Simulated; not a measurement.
# TlCs2F6Bi, r2SCAN: a self-consistent calculation at fixed positions

Program: an electronic-structure code (development build), plane waves with its own PAW datasets. The cell matches entry 1525834 of the Crystallography Open Database, at 1.046 times its volume per atom.

## Input

Lengths are in Å, energies in eV and positions fractional. Keys for the starting density, mixing and convergence are left out.

```yaml
crystal:
  lattice:
    - [0.0, 4.936614, 4.936614]
    - [4.936614, 0.0, 4.936614]
    - [4.936614, 4.936614, 0.0]
  atoms:
    - { symbol: Tl, position: [0.5, 0.5, 0.5] }
    - { symbol: Cs, position: [0.25, 0.25, 0.25] }
    - { symbol: Cs, position: [0.75, 0.75, 0.75] }
    - { symbol: F, position: [0.77, 0.23, 0.23] }
    - { symbol: F, position: [0.23, 0.77, 0.23] }
    - { symbol: F, position: [0.23, 0.77, 0.77] }
    - { symbol: F, position: [0.77, 0.23, 0.77] }
    - { symbol: F, position: [0.23, 0.23, 0.77] }
    - { symbol: F, position: [0.77, 0.77, 0.23] }
    - { symbol: Bi, position: [0.0, 0.0, 0.0] }
kpoints:
  mp_grid: { grid: [3, 3, 3], shift: [0.0, 0.0, 0.0] }
magnetization:
  spin_polarized: false
scf:
  occupations: { method: fermi_dirac, width: 0.0434 }
  lower_state_search: "off"
hamiltonian:
  pseudopotentials: { kind: paw }
  xc: r2scan
basis:
  ecutwfc: 500
```

## Result

- Free energy: -40108.6499 eV per cell, -4010.8650 eV per atom (its zero depends on the PAW datasets)
- Energy extrapolated to zero smearing: -40108.6499 eV per cell
- Valence electrons: 88
- k-points at the start of the run: 4
- Spin: not polarised

Electrons near each atom are the smooth valence density's integral over a sphere (radii in Å: Tl 1.40, Cs 1.40, F 0.96, Bi 1.40). The spheres may overlap, only waves up to 11 Å⁻¹ are summed, and the values aren't ionic charges.

| Atom | Electrons |
|---|---|
| Tl 1 | 11.15 |
| Cs 2 | 6.66 |
| Cs 3 | 6.66 |
| F 4 | 6.70 |
| F 5 | 6.70 |
| F 6 | 6.70 |
| F 7 | 6.70 |
| F 8 | 6.70 |
| F 9 | 6.70 |
| Bi 10 | 12.57 |

Long-wave Fourier components of the smooth valence density, as its integral over the cell times exp(-iG·r), in electrons:

| h k l | d, Å | Re | Im |
|---|---|---|---|
| 0 0 1 | 5.700 | 6.34 | 0.00 |
| 0 1 0 | 5.700 | 6.34 | 0.00 |
| 1 0 0 | 5.700 | 6.34 | 0.00 |
| 1 1 1 | 5.700 | 6.34 | 0.00 |
| 0 1 1 | 4.937 | 23.3 | 0.00 |
| 1 0 1 | 4.937 | 23.3 | 0.00 |
| 1 1 0 | 4.937 | 23.3 | 0.00 |
| 1 2 1 | 3.491 | 13.6 | 0.00 |
| 2 1 1 | 3.491 | 13.6 | 0.00 |
| 0 1 -1 | 3.491 | 13.6 | 0.00 |
| 1 0 -1 | 3.491 | 13.6 | 0.00 |
| 1 1 2 | 3.491 | 13.6 | 0.00 |
| 1 -1 0 | 3.491 | 13.6 | 0.00 |
| 0 1 2 | 2.977 | -0.44 | 0.00 |

This state isn't known to be the ground state.
